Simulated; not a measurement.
# Pd12C4, PBE: a self-consistent calculation at fixed positions

Program: an electronic-structure code (development build), plane waves with its own PAW datasets. The cell is a known structure type with other elements put in, at an estimated volume. It was generated, and needn't be a real material.

## Input

Lengths are in Å, energies in eV and positions fractional. Keys for the starting density, mixing and convergence are left out.

```yaml
crystal:
  lattice:
    - [5.63652, 0.0, 0.0]
    - [0.0, 7.02795, 0.0]
    - [0.0, 0.0, 4.876614]
  atoms:
    - { symbol: Pd, position: [0.0264, 0.25, 0.87] }
    - { symbol: Pd, position: [0.4736, 0.75, 0.37] }
    - { symbol: Pd, position: [0.5264, 0.25, 0.63] }
    - { symbol: Pd, position: [0.9736, 0.75, 0.13] }
    - { symbol: C, position: [0.8834, 0.25, 0.455] }
    - { symbol: C, position: [0.6166, 0.75, 0.955] }
    - { symbol: C, position: [0.3834, 0.25, 0.045] }
    - { symbol: C, position: [0.1166, 0.75, 0.545] }
    - { symbol: Pd, position: [0.1763, 0.0636, 0.3373] }
    - { symbol: Pd, position: [0.3237, 0.9364, 0.8373] }
    - { symbol: Pd, position: [0.6763, 0.4364, 0.1627] }
    - { symbol: Pd, position: [0.8237, 0.5636, 0.6627] }
    - { symbol: Pd, position: [0.8237, 0.9364, 0.6627] }
    - { symbol: Pd, position: [0.6763, 0.0636, 0.1627] }
    - { symbol: Pd, position: [0.3237, 0.5636, 0.8373] }
    - { symbol: Pd, position: [0.1763, 0.4364, 0.3373] }
kpoints:
  mp_grid: { grid: [3, 3, 4], shift: [0.5, 0.5, 0.5] }
magnetization:
  spin_polarized: false
scf:
  occupations: { method: fermi_dirac }
  lower_state_search: "off"
hamiltonian:
  pseudopotentials: { kind: paw }
  xc: pbe
basis:
  ecutwfc: 420
```

## Result

- Free energy: -84670.6395 eV per cell, -5291.9150 eV per atom (its zero depends on the PAW datasets)
- Energy extrapolated to zero smearing: -84670.5271 eV per cell
- Valence electrons: 232
- k-points at the start of the run: 8
- Spin: not polarised

Electrons near each atom are the smooth valence density's integral over a sphere (radii in Å: Pd 1.40, C 1.06). The spheres may overlap, only waves up to 11 Å⁻¹ are summed, and the values aren't ionic charges.

| Atom | Electrons |
|---|---|
| Pd 1 | 17.54 |
| Pd 2 | 17.54 |
| Pd 3 | 17.54 |
| Pd 4 | 17.54 |
| C 5 | 3.64 |
| C 6 | 3.64 |
| C 7 | 3.64 |
| C 8 | 3.64 |
| Pd 9 | 17.58 |
| Pd 10 | 17.58 |
| Pd 11 | 17.58 |
| Pd 12 | 17.58 |
| Pd 13 | 17.58 |
| Pd 14 | 17.58 |
| Pd 15 | 17.58 |
| Pd 16 | 17.58 |

Long-wave Fourier components of the smooth valence density, as its integral over the cell times exp(-iG·r), in electrons:

| h k l | d, Å | Re | Im |
|---|---|---|---|
| 0 1 1 | 4.006 | 0.46 | 0.00 |
| 0 1 -1 | 4.006 | -0.46 | 0.00 |
| 1 0 1 | 3.688 | 3.56 | 0.00 |
| 1 0 -1 | 3.688 | 3.56 | 0.00 |
| 0 2 0 | 3.514 | 10.1 | 0.00 |
| 1 1 1 | 3.266 | 6.20 | 0.00 |
| 1 1 -1 | 3.266 | 6.20 | 0.00 |
| 1 -1 1 | 3.266 | -6.20 | 0.00 |
| 1 -1 -1 | 3.266 | -6.20 | 0.00 |
| 2 0 0 | 2.818 | -10.3 | 0.00 |
| 2 1 0 | 2.616 | -31.6 | 0.00 |
| 2 -1 0 | 2.616 | 31.6 | 0.00 |
| 1 2 1 | 2.544 | -34.7 | 0.00 |
| 1 2 -1 | 2.544 | -34.7 | 0.00 |

This state isn't known to be the ground state.
